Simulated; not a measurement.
# YO, r2SCAN: a self-consistent calculation at fixed positions

Program: an electronic-structure code (development build), plane waves with its own PAW datasets. The cell is a known structure type with other elements put in, at an estimated volume. It was generated, and needn't be a real material.

## Input

Lengths are in Å, energies in eV and positions fractional. Keys for the starting density, mixing and convergence are left out.

```yaml
crystal:
  lattice:
    - [0.0, 2.548923, 2.548923]
    - [2.548923, 0.0, 2.548923]
    - [2.548923, 2.548923, 0.0]
  atoms:
    - { symbol: "Y", position: [0.0, 0.0, 0.0] }
    - { symbol: O, position: [0.5, 0.5, 0.5] }
kpoints:
  mp_grid: { grid: [6, 6, 6], shift: [0.0, 0.0, 0.0] }
magnetization:
  spin_polarized: false
scf:
  occupations: { method: fermi_dirac }
  lower_state_search: "off"
hamiltonian:
  pseudopotentials: { kind: paw }
  xc: r2scan
basis:
  ecutwfc: 500
```

## Result

- Free energy: -4431.3819 eV per cell, -2215.6910 eV per atom (its zero depends on the PAW datasets)
- Energy extrapolated to zero smearing: -4431.3719 eV per cell
- Valence electrons: 17
- k-points at the start of the run: 16
- Spin: not polarised

Electrons near each atom are the smooth valence density's integral over a sphere (radii in Å: Y 1.40, O 0.95). The spheres may overlap, only waves up to 11 Å⁻¹ are summed, and the values aren't ionic charges.

| Atom | Electrons |
|---|---|
| Y 1 | 8.86 |
| O 2 | 5.62 |

Long-wave Fourier components of the smooth valence density, as the integral over the cell of the density times exp(-iG·r), in electrons:

| h k l | d, Å | Re | Im |
|---|---|---|---|
| 0 0 1 | 2.943 | 0.68 | 0.00 |
| 0 1 0 | 2.943 | 0.68 | 0.00 |
| 1 0 0 | 2.943 | 0.68 | 0.00 |
| 1 1 1 | 2.943 | 0.68 | 0.00 |
| 0 1 1 | 2.549 | 8.26 | 0.00 |
| 1 0 1 | 2.549 | 8.26 | 0.00 |
| 1 1 0 | 2.549 | 8.26 | 0.00 |
| 0 1 -1 | 1.802 | 4.77 | 0.00 |
| 1 0 -1 | 1.802 | 4.77 | 0.00 |
| 1 1 2 | 1.802 | 4.77 | 0.00 |
| 1 2 1 | 1.802 | 4.77 | 0.00 |
| 1 -1 0 | 1.802 | 4.77 | 0.00 |
| 2 1 1 | 1.802 | 4.77 | 0.00 |
| 1 1 -1 | 1.537 | -0.47 | 0.00 |

This state isn't known to be the ground state.
